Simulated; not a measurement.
# Tl2N6C3, r2SCAN: a self-consistent calculation at fixed positions

Program: an electronic-structure code (development build), plane waves with its own PAW datasets. The cell is a known structure type with other elements put in, then strained and with its atoms displaced. It was generated, and needn't be a real material.

## Input

Lengths are in Å, energies in eV and positions fractional. Keys for the starting density, mixing and convergence are left out.

```yaml
crystal:
  lattice:
    - [3.115928, 1.864668, 4.911165]
    - [-3.125661, 1.810628, 4.937401]
    - [-0.051666, -3.651628, 4.915528]
  atoms:
    - { symbol: Tl, position: [0.167633, 0.172542, 0.171987] }
    - { symbol: Tl, position: [0.828305, 0.82813, 0.825679] }
    - { symbol: "N", position: [0.816343, 0.410813, 0.010692] }
    - { symbol: "N", position: [0.009028, 0.820294, 0.406415] }
    - { symbol: "N", position: [0.413548, 0.005866, 0.81802] }
    - { symbol: "N", position: [0.993209, 0.590416, 0.178746] }
    - { symbol: "N", position: [0.591595, 0.182118, 0.989025] }
    - { symbol: "N", position: [0.177388, 0.99878, 0.588888] }
    - { symbol: C, position: [0.288767, 0.004296, 0.705182] }
    - { symbol: C, position: [0.702071, 0.298194, 0.999337] }
    - { symbol: C, position: [0.998843, 0.705502, 0.298137] }
kpoints:
  mp_grid: { grid: [4, 4, 4], shift: [0.5, 0.0, 0.5] }
magnetization:
  spin_polarized: false
scf:
  occupations: { method: methfessel_paxton, width: 0.0127 }
  lower_state_search: "off"
hamiltonian:
  pseudopotentials: { kind: paw }
  xc: r2scan
basis:
  ecutwfc: 500
```

## Result

- Free energy: -25975.5631 eV per cell, -2361.4148 eV per atom (its zero depends on the PAW datasets)
- Energy extrapolated to zero smearing: -25975.5631 eV per cell
- Valence electrons: 68
- k-points at the start of the run: 32
- Spin: not polarised

Electrons near each atom are the smooth valence density's integral over a sphere (radii in Å: Tl 1.40, N 1.02, C 1.06). The spheres may overlap, only waves up to 11 Å⁻¹ are summed, and the values aren't ionic charges.

| Atom | Electrons |
|---|---|
| Tl 1 | 11.25 |
| Tl 2 | 11.25 |
| N 3 | 5.34 |
| N 4 | 5.38 |
| N 5 | 5.30 |
| N 6 | 5.29 |
| N 7 | 5.33 |
| N 8 | 5.37 |
| C 9 | 5.22 |
| C 10 | 5.21 |
| C 11 | 5.20 |

Long-wave Fourier components of the smooth valence density, as its integral over the cell times exp(-iG·r), in electrons:

| h k l | d, Å | Re | Im |
|---|---|---|---|
| 0 0 1 | 5.139 | 15.8 | 0.04 |
| 1 0 0 | 5.116 | 16.2 | 0.23 |
| 0 1 0 | 5.074 | 15.8 | -0.22 |
| 1 1 1 | 4.921 | -8.23 | -0.35 |
| 1 1 0 | 4.412 | -11.0 | -0.12 |
| 0 1 1 | 4.405 | -11.4 | 0.22 |
| 1 0 1 | 4.332 | -11.4 | -0.18 |
| 1 0 -1 | 3.180 | 2.12 | 20.5 |
| 0 1 -1 | 3.133 | 1.79 | -20.0 |
| 1 -1 0 | 3.120 | 2.48 | -19.7 |
| 1 1 2 | 3.058 | -2.15 | -0.09 |
| 1 2 1 | 3.057 | -1.57 | -0.10 |
| 2 1 1 | 3.051 | -1.93 | -0.09 |
| 1 1 -1 | 2.700 | -4.56 | 0.22 |

This state isn't known to be the ground state.
